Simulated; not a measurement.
# PtSnHf, a composed functional: a self-consistent calculation at fixed positions

Program: an electronic-structure code (development build), plane waves with its own PAW datasets. The cell is strained, with displaced atoms. It was generated, and needn't be a real material.

## Input

Lengths are in Å, energies in eV and positions fractional. Keys for the starting density, mixing and convergence are left out.

```yaml
crystal:
  lattice:
    - [-0.006625, 3.140554, 3.170593]
    - [3.217965, -0.051841, 3.21581]
    - [3.198608, 3.166413, -0.032484]
  atoms:
    - { symbol: Pt, position: [0.51197, 0.506118, 0.507923] }
    - { symbol: Sn, position: [0.962909, 0.037249, 0.991887] }
    - { symbol: Hf, position: [0.264211, 0.242966, 0.236953] }
kpoints:
  mp_grid: { grid: [3, 3, 3], shift: [0, 0, 0] }
magnetization:
  spin_polarized: false
scf:
  occupations: { method: fermi_dirac }
hamiltonian:
  pseudopotentials: { kind: paw }
  xc:
    exchange: pbe
    correlation: pbe
    exx: { coeff: 0.315, omega: 0.336 }
basis:
  ecutwfc: 420
```

## Result

The hybrid ran on the mesh above. Its free energy and density were then corrected to a 5×5×5 mesh, by adding the change that a PBE run showed between the two meshes.

- Free energy: -34277.3437 eV per cell, -11425.7812 eV per atom (its zero depends on the PAW datasets)
- Valence electrons: 58
- k-points at the start of the run: 14
- Spin: not polarised

Electrons near each atom are the smooth valence density's integral over a sphere (radii in Å: Pt 1.40, Sn 1.40, Hf 1.40). The spheres may overlap, only waves up to 11 Å⁻¹ are summed, and the values aren't ionic charges.

| Atom | Electrons |
|---|---|
| Pt 1 | 17.06 |
| Sn 2 | 12.50 |
| Hf 3 | 24.12 |

Long-wave Fourier components of the smooth valence density, as the integral over the cell of the density times exp(-iG·r), in electrons:

| h k l | d, Å | Re | Im |
|---|---|---|---|
| 0 1 0 | 3.740 | -2.65 | -21.3 |
| 0 0 1 | 3.710 | -1.67 | -18.3 |
| 1 0 0 | 3.670 | -5.25 | -16.2 |
| 1 1 1 | 3.660 | -3.82 | 21.9 |
| 0 1 1 | 3.212 | 2.02 | -4.91 |
| 1 1 0 | 3.209 | 2.00 | -0.50 |
| 1 0 1 | 3.179 | 1.58 | 1.10 |
| 0 1 -1 | 2.286 | 27.8 | -2.18 |
| 1 2 1 | 2.274 | 27.6 | -1.57 |
| 1 -1 0 | 2.268 | 27.0 | 0.63 |
| 1 0 -1 | 2.266 | 27.4 | -1.44 |
| 1 1 2 | 2.250 | 27.2 | 0.60 |
| 2 1 1 | 2.231 | 26.7 | -0.84 |
| 1 2 0 | 1.950 | -1.05 | 11.5 |

This state isn't known to be the ground state.
